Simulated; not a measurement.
# Tl4Pd2Er2, PBE +U: a self-consistent calculation at fixed positions

Program: an electronic-structure code (development build), plane waves with its own PAW datasets. The cell is a known structure type with other elements put in, at an estimated volume. It was generated, and needn't be a real material.

## Input

Lengths are in Å, energies in eV and positions fractional. Keys for the starting density, mixing and convergence are left out.

```yaml
crystal:
  lattice:
    - [4.425554, 0.0, 0.0]
    - [2.2127765, -5.41775927, 0.0]
    - [0.0, 0.0, -8.02033189]
  atoms:
    - { symbol: Tl, position: [0.14675, 0.7065, 0.44842] }
    - { symbol: Tl, position: [0.85325, 0.2935, 0.94842] }
    - { symbol: Tl, position: [0.85325, 0.2935, 0.55158] }
    - { symbol: Tl, position: [0.14675, 0.7065, 0.05158] }
    - { symbol: Pd, position: [0.28169, 0.43662, 0.75], spin: 1.0 }
    - { symbol: Pd, position: [0.71831, 0.56338, 0.25], spin: -1.0 }
    - { symbol: Er, position: [0.43484, 0.13032, 0.25], spin: 3.0 }
    - { symbol: Er, position: [0.56516, 0.86968, 0.75], spin: -3.0 }
kpoints:
  mp_grid: { grid: [5, 4, 3], shift: [0.0, 0.0, 0.0] }
magnetization:
  spin_polarized: true
scf:
  occupations: { method: cold, width: 0.1182 }
hamiltonian:
  pseudopotentials: { kind: paw }
  xc: pbe
  hubbard:
    projectors: all-electron-ortho-atomic
    sites:
      - { species: Er, l: f, u_eff: 4.35 }
      - { species: Pd, l: d, u_eff: 1.77 }
basis:
  ecutwfc: 420
```

## Result

- Free energy: -83897.5231 eV per cell, -10487.1904 eV per atom (its zero depends on the PAW datasets)
- Energy extrapolated to zero smearing: -83897.5232 eV per cell
- Valence electrons: 132
- k-points at the start of the run: 22
- Spin: collinear
- Total spin moment of the cell: about 0.0 μB

Electrons near each atom are the smooth valence density's integral over a sphere (radii in Å: Tl 1.40, Pd 1.40, Er 1.40). The spheres may overlap, only waves up to 11 Å⁻¹ are summed, and the values aren't ionic charges. The spin moments are the program's own, from other spheres that don't overlap.

| Atom | Electrons | Spin moment, μB |
|---|---|---|
| Tl 1 | 11.38 | 0.00 |
| Tl 2 | 11.38 | 0.00 |
| Tl 3 | 11.38 | 0.00 |
| Tl 4 | 11.38 | 0.00 |
| Pd 5 | 17.38 | 0.01 |
| Pd 6 | 17.38 | -0.01 |
| Er 7 | 19.92 | 2.21 |
| Er 8 | 19.92 | -2.21 |

Long-wave Fourier components of the smooth valence density, as its integral over the cell times exp(-iG·r), in electrons:

| h k l | d, Å | Re | Im |
|---|---|---|---|
| 0 1 0 | 5.418 | -14.5 | 0.00 |
| 0 1 1 | 4.489 | -2.74 | 0.00 |
| 0 1 -1 | 4.489 | 2.74 | 0.00 |
| 1 0 0 | 4.097 | -15.1 | 0.00 |
| 1 1 0 | 4.097 | -15.1 | 0.00 |
| 0 0 2 | 4.010 | -33.6 | 0.00 |
| 1 0 1 | 3.648 | 4.90 | 0.00 |
| 1 0 -1 | 3.648 | -4.90 | 0.00 |
| 1 1 1 | 3.648 | -4.90 | 0.00 |
| 1 1 -1 | 3.648 | 4.90 | 0.00 |
| 0 1 2 | 3.223 | -4.36 | 0.00 |
| 0 1 -2 | 3.223 | -4.36 | 0.00 |
| 1 0 2 | 2.866 | 43.1 | 0.00 |
| 1 0 -2 | 2.866 | 43.1 | 0.00 |

This state isn't known to be the ground state. An open f shell has many self-consistent states, and a run often ends in a higher one.
